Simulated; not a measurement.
# Co2Br4, PBE: a self-consistent calculation at fixed positions

Program: an electronic-structure code (development build), plane waves with its own PAW datasets. The cell is strained, with displaced atoms. It was generated, and needn't be a real material.

## Input

Lengths are in Å, energies in eV and positions fractional. Keys for the starting density, mixing and convergence are left out.

```yaml
crystal:
  lattice:
    - [5.404132, 3.191584, -0.102808]
    - [-1.787318, 3.167233, -0.025582]
    - [1.744512, 3.093637, 5.979126]
  atoms:
    - { symbol: Co, position: [0.018543, 0.987139, 0.999368] }
    - { symbol: Co, position: [0.515177, 0.490347, 0.99491] }
    - { symbol: Br, position: [0.044847, 0.368392, 0.236573] }
    - { symbol: Br, position: [0.524925, 0.83801, 0.244602] }
    - { symbol: Br, position: [0.498407, 0.16435, 0.746333] }
    - { symbol: Br, position: [0.930402, 0.576219, 0.770723] }
kpoints:
  mp_grid: { grid: [3, 5, 3], shift: [0.5, 0.0, 0.0] }
magnetization:
  spin_polarized: false
scf:
  occupations: { method: fermi_dirac }
  lower_state_search: "off"
hamiltonian:
  pseudopotentials: { kind: paw }
  xc: pbe
basis:
  ecutwfc: 420
```

## Result

- Free energy: -21385.5359 eV per cell, -3564.2560 eV per atom (its zero depends on the PAW datasets)
- Energy extrapolated to zero smearing: -21385.3839 eV per cell
- Valence electrons: 62
- k-points at the start of the run: 23
- Spin: not polarised

Electrons near each atom are the smooth valence density's integral over a sphere (radii in Å: Co 1.39, Br 1.40). The spheres may overlap, only waves up to 11 Å⁻¹ are summed, and the values aren't ionic charges.

| Atom | Electrons |
|---|---|
| Co 1 | 16.29 |
| Co 2 | 16.56 |
| Br 3 | 6.08 |
| Br 4 | 6.07 |
| Br 5 | 6.09 |
| Br 6 | 6.11 |

Long-wave Fourier components of the smooth valence density, as the integral over the cell of the density times exp(-iG·r), in electrons:

| h k l | d, Å | Re | Im |
|---|---|---|---|
| 0 0 1 | 6.040 | 32.4 | 0.52 |
| 1 0 0 | 5.642 | -0.72 | 1.25 |
| 1 0 1 | 5.495 | -1.89 | -0.92 |
| 0 1 0 | 3.495 | -1.89 | -0.76 |
| 0 1 1 | 3.469 | 1.30 | -0.72 |
| 1 0 -1 | 3.440 | 2.51 | 0.51 |
| 1 0 2 | 3.340 | 0.02 | -1.36 |
| 1 1 1 | 3.172 | 18.3 | -0.73 |
| 2 0 1 | 3.136 | 20.7 | -5.30 |
| 1 -1 0 | 3.119 | 19.3 | -4.01 |
| 0 0 2 | 3.020 | 13.9 | 0.84 |
| 1 1 0 | 2.842 | 16.7 | -1.86 |
| 2 0 0 | 2.821 | 32.3 | -5.26 |
| 1 -1 -1 | 2.777 | 15.0 | -3.97 |

This state isn't known to be the ground state. Spin polarisation was switched off, and a magnetic state may lie much lower.
